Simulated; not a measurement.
# Se2Pt, a composed functional: a self-consistent calculation at fixed positions

Program: an electronic-structure code (development build), plane waves with its own PAW datasets. The cell matches entry 1537202 of the Crystallography Open Database, at 1.023 times its volume per atom.

## Input

Lengths are in Å, energies in eV and positions fractional. Keys for the starting density, mixing and convergence are left out.

```yaml
crystal:
  lattice:
    - [3.7565198, 0.0, 0.0]
    - [-1.8782599, 3.25324208, 0.0]
    - [0.0, 0.0, 5.07006225]
  atoms:
    - { symbol: Se, position: [0.3333, 0.6667, 0.255] }
    - { symbol: Se, position: [0.6667, 0.3333, 0.745] }
    - { symbol: Pt, position: [0.0, 0.0, 0.0] }
kpoints:
  mp_grid: { grid: [6, 6, 4], shift: [0.0, 0.0, 0.5] }
magnetization:
  spin_polarized: false
scf:
  occupations: { method: fermi_dirac }
  lower_state_search: "off"
hamiltonian:
  pseudopotentials: { kind: paw }
  xc: { exchange: rpw86, correlation: lyp }
basis:
  ecutwfc: 420
```

## Result

- Free energy: -23592.7419 eV per cell, -7864.2473 eV per atom (its zero depends on the PAW datasets)
- Energy extrapolated to zero smearing: -23592.7289 eV per cell
- Valence electrons: 50
- k-points at the start of the run: 42
- Spin: not polarised

Electrons near each atom are the smooth valence density's integral over a sphere (radii in Å: Se 1.40, Pt 1.40). The spheres may overlap, only waves up to 11 Å⁻¹ are summed, and the values aren't ionic charges.

| Atom | Electrons |
|---|---|
| Se 1 | 15.09 |
| Se 2 | 15.09 |
| Pt 3 | 17.13 |

Long-wave Fourier components of the smooth valence density, as its integral over the cell times exp(-iG·r), in electrons:

| h k l | d, Å | Re | Im |
|---|---|---|---|
| 0 0 1 | 5.070 | 13.9 | 0.00 |
| 1 0 0 | 3.253 | 0.21 | 0.00 |
| 0 1 0 | 3.253 | 0.21 | 0.00 |
| 1 -1 0 | 3.253 | 0.19 | 0.00 |
| 0 1 1 | 2.738 | 27.9 | 0.00 |
| 0 1 -1 | 2.738 | -7.51 | 0.00 |
| 1 0 1 | 2.738 | -7.51 | 0.00 |
| 1 0 -1 | 2.738 | 27.9 | 0.00 |
| 1 -1 1 | 2.738 | 27.9 | 0.00 |
| 1 -1 -1 | 2.738 | -7.51 | 0.00 |
| 0 0 2 | 2.535 | -10.2 | 0.00 |
| 0 1 2 | 2.000 | 13.2 | 0.00 |
| 0 1 -2 | 2.000 | 15.0 | 0.00 |
| 1 0 2 | 2.000 | 15.0 | 0.00 |

This state isn't known to be the ground state.
